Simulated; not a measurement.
# Mo2InO8Rb, r2SCAN: a self-consistent calculation at fixed positions

Program: an electronic-structure code (development build), plane waves with its own PAW datasets. The cell matches entry 1524298 of the Crystallography Open Database, at 0.980 times its volume per atom.

## Input

Lengths are in Å, energies in eV and positions fractional. Keys for the starting density, mixing and convergence are left out.

```yaml
crystal:
  lattice:
    - [5.778446, 0.0, 0.0]
    - [-2.889223, 5.004281, 0.0]
    - [0.0, 0.0, 7.572476]
  atoms:
    - { symbol: Mo, position: [0.3333, 0.6667, 0.24013] }
    - { symbol: Mo, position: [0.6667, 0.3333, 0.75987] }
    - { symbol: In, position: [0.0, 0.0, 0.0] }
    - { symbol: O, position: [0.3333, 0.6667, 0.4935] }
    - { symbol: O, position: [0.6667, 0.3333, 0.5065] }
    - { symbol: Rb, position: [0.0, 0.0, 0.5] }
    - { symbol: O, position: [0.151, 0.302, 0.1738] }
    - { symbol: O, position: [0.698, 0.849, 0.1738] }
    - { symbol: O, position: [0.151, 0.849, 0.1738] }
    - { symbol: O, position: [0.302, 0.151, 0.8262] }
    - { symbol: O, position: [0.849, 0.698, 0.8262] }
    - { symbol: O, position: [0.849, 0.151, 0.8262] }
kpoints:
  mp_grid: { grid: [4, 4, 3], shift: [0.0, 0.0, 0.0] }
magnetization:
  spin_polarized: false
scf:
  occupations: { method: fermi_dirac }
  lower_state_search: "off"
hamiltonian:
  pseudopotentials: { kind: paw }
  xc: r2scan
basis:
  ecutwfc: 500
```

## Result

- Free energy: -23374.5770 eV per cell, -1947.8814 eV per atom (its zero depends on the PAW datasets)
- Energy extrapolated to zero smearing: -23374.5770 eV per cell
- Valence electrons: 98
- k-points at the start of the run: 17
- Spin: not polarised

Electrons near each atom are the smooth valence density's integral over a sphere (radii in Å: Mo 1.40, In 1.40, O 0.95, Rb 1.40). The spheres may overlap, only waves up to 11 Å⁻¹ are summed, and the values aren't ionic charges.

| Atom | Electrons |
|---|---|
| Mo 1 | 13.12 |
| Mo 2 | 13.12 |
| In 3 | 12.25 |
| O 4 | 5.51 |
| O 5 | 5.51 |
| Rb 6 | 7.48 |
| O 7 | 5.72 |
| O 8 | 5.72 |
| O 9 | 5.72 |
| O 10 | 5.72 |
| O 11 | 5.72 |
| O 12 | 5.72 |

Long-wave Fourier components of the smooth valence density, as its integral over the cell times exp(-iG·r), in electrons:

| h k l | d, Å | Re | Im |
|---|---|---|---|
| 0 0 1 | 7.572 | 9.67 | 0.00 |
| 1 -1 0 | 5.004 | 9.84 | 0.00 |
| 0 1 0 | 5.004 | 9.85 | 0.00 |
| 1 0 0 | 5.004 | 9.85 | 0.00 |
| 1 -1 1 | 4.175 | 35.5 | 0.00 |
| 1 -1 -1 | 4.175 | -11.1 | 0.00 |
| 0 1 1 | 4.175 | 35.5 | 0.00 |
| 0 1 -1 | 4.175 | -11.1 | 0.00 |
| 1 0 1 | 4.175 | -11.1 | 0.00 |
| 1 0 -1 | 4.175 | 35.5 | 0.00 |
| 0 0 2 | 3.786 | -11.2 | 0.00 |
| 1 -1 2 | 3.019 | 16.3 | 0.00 |
| 1 -1 -2 | 3.019 | 4.40 | 0.00 |
| 0 1 2 | 3.019 | 16.3 | 0.00 |

This state isn't known to be the ground state.
